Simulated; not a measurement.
# K3Ni, a composed functional: a self-consistent calculation at fixed positions

Program: an electronic-structure code (development build), plane waves with its own PAW datasets. The cell is a known structure type with other elements put in, then strained and with its atoms displaced. It was generated, and needn't be a real material.

## Input

Lengths are in Å, energies in eV and positions fractional. Keys for the starting density, mixing and convergence are left out.

```yaml
crystal:
  lattice:
    - [4.931033, -0.001068, -0.015944]
    - [-0.001068, 4.949936, -0.005182]
    - [-0.015781, -0.005129, 4.901807]
  atoms:
    - { symbol: K, position: [0.029308, 0.509376, 0.507309] }
    - { symbol: K, position: [0.496941, 0.994663, 0.492568] }
    - { symbol: K, position: [0.507854, 0.501598, 0.993529] }
    - { symbol: Ni, position: [0.999277, 0.989214, 0.025671] }
kpoints:
  mp_grid: { grid: [4, 4, 4], shift: [0.5, 0.5, 0.0] }
magnetization:
  spin_polarized: false
scf:
  occupations: { method: fermi_dirac }
  lower_state_search: "off"
hamiltonian:
  pseudopotentials: { kind: paw }
  xc:
    exchange: { pbe: { weight: 1.0, kappa: 1.222, mu: 0.2508 } }
    correlation: lda
basis:
  ecutwfc: 420
```

## Result

- Free energy: -10593.0260 eV per cell, -2648.2565 eV per atom (its zero depends on the PAW datasets)
- Energy extrapolated to zero smearing: -10592.9608 eV per cell
- Valence electrons: 45
- k-points at the start of the run: 32
- Spin: not polarised

Electrons near each atom are the smooth valence density's integral over a sphere (radii in Å: K 1.40, Ni 1.38). The spheres may overlap, only waves up to 11 Å⁻¹ are summed, and the values aren't ionic charges.

| Atom | Electrons |
|---|---|
| K 1 | 7.91 |
| K 2 | 7.91 |
| K 3 | 7.90 |
| Ni 4 | 17.30 |

Long-wave Fourier components of the smooth valence density, as its integral over the cell times exp(-iG·r), in electrons:

| h k l | d, Å | Re | Im |
|---|---|---|---|
| 0 1 0 | 4.950 | 9.35 | 1.82 |
| 1 0 0 | 4.931 | 9.27 | -0.97 |
| 0 0 1 | 4.902 | 9.17 | -2.35 |
| 1 -1 0 | 3.494 | 9.04 | -0.38 |
| 1 1 0 | 3.493 | 9.16 | 1.78 |
| 1 0 -1 | 3.488 | 8.91 | 3.54 |
| 0 1 -1 | 3.487 | 8.66 | 3.63 |
| 0 1 1 | 3.479 | 8.95 | -2.58 |
| 1 0 1 | 3.465 | 8.98 | -0.59 |
| 1 1 -1 | 2.853 | 27.3 | 1.71 |
| 1 -1 -1 | 2.849 | 27.6 | 0.25 |
| 1 -1 1 | 2.841 | 27.3 | -3.63 |
| 1 1 1 | 2.836 | 27.3 | -2.16 |
| 0 2 0 | 2.475 | 24.6 | 1.38 |

This state isn't known to be the ground state.
